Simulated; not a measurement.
# CdCrF6Zr2Ir4, a composed functional: a self-consistent calculation at fixed positions

Program: an electronic-structure code (development build), plane waves with its own PAW datasets. The cell is a stack of two films. It was generated, and needn't be a real material.

## Input

Lengths are in Å, energies in eV and positions fractional. Keys for the starting density, mixing and convergence are left out.

```yaml
crystal:
  lattice:
    - [5.23049, -0.002601, -0.012222]
    - [2.617497, -4.499478, -0.004754]
    - [-0.023426, -0.003003, 9.954528]
  atoms:
    - { symbol: Cd, position: [0.754692, 0.864778, 0.410563] }
    - { symbol: Cr, position: [0.398974, 0.561279, 0.170091], spin: 3.0 }
    - { symbol: F, position: [0.096107, 0.845881, 0.072309] }
    - { symbol: F, position: [0.715392, 0.548353, 0.060633] }
    - { symbol: F, position: [0.413871, 0.264119, 0.055597] }
    - { symbol: F, position: [0.681026, 0.250613, 0.279459] }
    - { symbol: F, position: [0.088993, 0.578412, 0.277571] }
    - { symbol: F, position: [0.370523, 0.874175, 0.269695] }
    - { symbol: Zr, position: [0.910209, 0.254299, 0.580313] }
    - { symbol: Zr, position: [0.270743, 0.593711, 0.694097] }
    - { symbol: Ir, position: [0.752084, 0.12048, 0.85588], spin: 1.0 }
    - { symbol: Ir, position: [0.764253, 0.554721, 0.844872], spin: 1.0 }
    - { symbol: Ir, position: [0.588277, 0.900395, 0.632744], spin: 1.0 }
    - { symbol: Ir, position: [0.236695, 0.078477, 0.847688], spin: 1.0 }
kpoints:
  mp_grid: { grid: [4, 4, 2], shift: [0.0, 0.0, 0.5] }
magnetization:
  spin_polarized: true
scf:
  occupations: { method: fermi_dirac }
hamiltonian:
  pseudopotentials: { kind: paw }
  xc:
    exchange: { pbe: { weight: 1.0, kappa: 0.729, mu: 0.2365 } }
    correlation: lyp
basis:
  ecutwfc: 420
```

## Result

- Free energy: -72667.4808 eV per cell, -5190.5343 eV per atom (its zero depends on the PAW datasets)
- Energy extrapolated to zero smearing: -72667.3105 eV per cell
- Valence electrons: 168
- k-points at the start of the run: 16
- Spin: collinear
- Total spin moment of the cell: about 2.3 μB

Electrons near each atom are the smooth valence density's integral over a sphere (radii in Å: Cd 1.40, Cr 1.40, F 0.96, Zr 1.40, Ir 1.40). The spheres may overlap, only waves up to 11 Å⁻¹ are summed, and the values aren't ionic charges. The spin moments are the program's own, from other spheres that don't overlap.

| Atom | Electrons | Spin moment, μB |
|---|---|---|
| Cd 1 | 18.97 | 0.00 |
| Cr 2 | 14.55 | 1.94 |
| F 3 | 6.69 | 0.01 |
| F 4 | 6.68 | 0.00 |
| F 5 | 6.67 | 0.00 |
| F 6 | 6.70 | 0.02 |
| F 7 | 6.72 | 0.01 |
| F 8 | 6.69 | 0.02 |
| Zr 9 | 9.88 | 0.01 |
| Zr 10 | 9.92 | 0.01 |
| Ir 11 | 16.12 | -0.05 |
| Ir 12 | 16.27 | -0.04 |
| Ir 13 | 16.09 | 0.00 |
| Ir 14 | 16.08 | -0.04 |

Long-wave Fourier components of the smooth valence density, as its integral over the cell times exp(-iG·r), in electrons:

| h k l | d, Å | Re | Im |
|---|---|---|---|
| 0 0 1 | 9.954 | 9.91 | 16.6 |
| 0 0 2 | 4.977 | -20.5 | 9.63 |
| 1 1 0 | 4.524 | -0.85 | 0.95 |
| 1 0 0 | 4.520 | -14.6 | 23.1 |
| 0 1 0 | 4.498 | 8.73 | 11.8 |
| 1 1 -1 | 4.124 | -1.29 | 1.09 |
| 1 0 -1 | 4.122 | 6.71 | -20.2 |
| 1 1 1 | 4.113 | 39.8 | -21.1 |
| 1 0 1 | 4.109 | -12.3 | -9.68 |
| 0 1 1 | 4.100 | -1.00 | -0.72 |
| 0 1 -1 | 4.098 | -29.5 | -26.4 |
| 1 1 -2 | 3.354 | -11.9 | 15.8 |
| 1 0 -2 | 3.353 | 31.7 | 0.49 |
| 1 1 2 | 3.341 | -8.76 | -12.9 |

This state isn't known to be the ground state.
